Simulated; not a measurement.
# SmCo5, PBE +U: a self-consistent calculation at fixed positions

Program: an electronic-structure code (development build), plane waves with its own PAW datasets. The cell is strained, with displaced atoms. It was generated, and needn't be a real material.

## Input

Lengths are in Å, energies in eV and positions fractional. Keys for the starting density, mixing and convergence are left out.

```yaml
crystal:
  lattice:
    - [4.925665, -0.045608, -0.031434]
    - [-2.50233, 4.406662, -0.017525]
    - [-0.024911, -0.030419, 3.976541]
  atoms:
    - { symbol: Sm, position: [0.996879, 0.986326, 0.020506], spin: 5.0 }
    - { symbol: Co, position: [0.361434, 0.700183, 0.035162], spin: -3.0 }
    - { symbol: Co, position: [0.702752, 0.349869, 0.984361], spin: 3.0 }
    - { symbol: Co, position: [0.538638, 0.996279, 0.473279], spin: -3.0 }
    - { symbol: Co, position: [0.457612, 0.405073, 0.440978], spin: 3.0 }
    - { symbol: Co, position: [0.035293, 0.537328, 0.532367], spin: -3.0 }
kpoints:
  mp_grid: { grid: [4, 4, 5], shift: [0.5, 0.0, 0.5] }
magnetization:
  spin_polarized: true
scf:
  occupations: { method: fermi_dirac, width: 0.0553 }
hamiltonian:
  pseudopotentials: { kind: paw }
  xc: pbe
  hubbard:
    projectors: all-electron-ortho-atomic
    sites:
      - { species: Co, l: d, u: 2.52, j: 0.83 }
      - { species: Sm, l: f, u: 4.83, j: 0.8 }
basis:
  ecutwfc: 420
```

## Result

- Free energy: -33868.3490 eV per cell, -5644.7248 eV per atom (its zero depends on the PAW datasets)
- Energy extrapolated to zero smearing: -33868.3214 eV per cell
- Valence electrons: 101
- k-points at the start of the run: 40
- Spin: collinear
- Total spin moment of the cell: about -2.6 μB

Electrons near each atom are the smooth valence density's integral over a sphere (radii in Å: Sm 1.40, Co 1.39). The spheres may overlap, only waves up to 11 Å⁻¹ are summed, and the values aren't ionic charges. The spin moments are the program's own, from other spheres that don't overlap.

| Atom | Electrons | Spin moment, μB |
|---|---|---|
| Sm 1 | 13.81 | 5.30 |
| Co 2 | 16.96 | -1.67 |
| Co 3 | 16.86 | -1.75 |
| Co 4 | 16.99 | -1.68 |
| Co 5 | 16.80 | -1.73 |
| Co 6 | 16.81 | -1.77 |

Long-wave Fourier components of the smooth valence density, as its integral over the cell times exp(-iG·r), in electrons:

| h k l | d, Å | Re | Im |
|---|---|---|---|
| 0 1 0 | 4.383 | -13.2 | -1.39 |
| 1 -1 0 | 4.328 | -19.9 | -1.11 |
| 1 0 0 | 4.260 | -16.1 | -0.52 |
| 0 0 1 | 3.976 | -2.29 | -7.80 |
| 0 1 -1 | 2.968 | 6.00 | 7.49 |
| 1 0 -1 | 2.934 | 11.5 | -3.68 |
| 1 -1 -1 | 2.933 | 5.19 | 5.73 |
| 1 -1 1 | 2.922 | 9.87 | -4.60 |
| 0 1 1 | 2.922 | 7.09 | 3.89 |
| 1 0 1 | 2.880 | 4.66 | 14.5 |
| 1 -2 0 | 2.534 | 22.8 | 16.6 |
| 1 1 0 | 2.493 | 14.3 | 8.74 |
| 2 -1 0 | 2.462 | 16.1 | -8.11 |
| 0 2 0 | 2.192 | 17.4 | 10.1 |

This state isn't known to be the ground state. An open f shell has many self-consistent states, and a run often ends in a higher one.
